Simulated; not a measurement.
# Ti2O4, HSE06: a self-consistent calculation at fixed positions

Program: an electronic-structure code (development build), plane waves with its own PAW datasets. The cell is strained, with displaced atoms. It was generated, and needn't be a real material.

## Input

Lengths are in Å, energies in eV and positions fractional. Keys for the starting density, mixing and convergence are left out.

```yaml
crystal:
  lattice:
    - [-1.91244126, 1.92250702, 4.81379034]
    - [1.89313977, -1.8846124, 4.79105624]
    - [1.91420167, 1.88637281, -4.79872813]
  atoms:
    - { symbol: Ti, position: [0.01143021, 0.99951135, 0.00822627], spin: 1.0 }
    - { symbol: Ti, position: [0.77049667, 0.2189793, 0.4820869], spin: 1.0 }
    - { symbol: O, position: [0.14235774, 0.1726109, 0.98509771] }
    - { symbol: O, position: [0.90124561, 0.44159799, 0.50162928] }
    - { symbol: O, position: [0.58063851, 0.07009388, 0.49931338] }
    - { symbol: O, position: [0.81806948, 0.83726311, 0.99750288] }
kpoints:
  mp_grid: { grid: [3, 3, 4], shift: [0, 0, 0] }
magnetization:
  spin_polarized: true
scf:
  occupations: { method: fermi_dirac }
hamiltonian:
  pseudopotentials: { kind: paw }
  xc: hse06
basis:
  ecutwfc: 420
```

## Result

The hybrid ran on the mesh above. Its free energy and density were then corrected to a 5×5×7 mesh, by adding the change that a PBE run showed between the two meshes.

- Free energy: -7268.9400 eV per cell, -1211.4900 eV per atom (its zero depends on the PAW datasets)
- Valence electrons: 48
- k-points at the start of the run: 19
- Spin: collinear, with every site's spin moment under 0.01 μB

Electrons near each atom are the smooth valence density's integral over a sphere (radii in Å: Ti 1.40, O 0.95). The spheres may overlap, only waves up to 11 Å⁻¹ are summed, and the values aren't ionic charges.

| Atom | Electrons |
|---|---|
| Ti 1 | 13.49 |
| Ti 2 | 13.13 |
| O 3 | 6.06 |
| O 4 | 6.01 |
| O 5 | 5.94 |
| O 6 | 6.00 |

Long-wave Fourier components of the smooth valence density, as its integral over the cell times exp(-iG·r), in electrons:

| h k l | d, Å | Re | Im |
|---|---|---|---|
| 1 1 -1 | 4.802 | 0.56 | 0.18 |
| 1 0 0 | 3.550 | 13.8 | 13.4 |
| 1 0 -1 | 3.544 | 11.3 | -12.9 |
| 0 1 0 | 3.534 | 14.3 | -11.8 |
| 0 1 -1 | 3.531 | 12.0 | 12.0 |
| 0 0 1 | 2.694 | 0.03 | -0.62 |
| 1 -1 0 | 2.691 | 0.37 | 2.15 |
| 2 1 -1 | 2.460 | -3.51 | 0.15 |
| 2 1 -2 | 2.455 | 0.51 | -3.20 |
| 1 2 -1 | 2.446 | -2.84 | -1.92 |
| 1 2 -2 | 2.441 | -1.57 | 2.32 |
| 2 2 -2 | 2.401 | 5.11 | -1.15 |
| 2 0 -1 | 2.356 | 4.44 | -3.76 |
| 1 1 0 | 2.352 | 3.73 | -0.44 |

This state isn't known to be the ground state. A hybrid can settle in a wrong state on a partly filled d or f shell, so these values are doubtful.
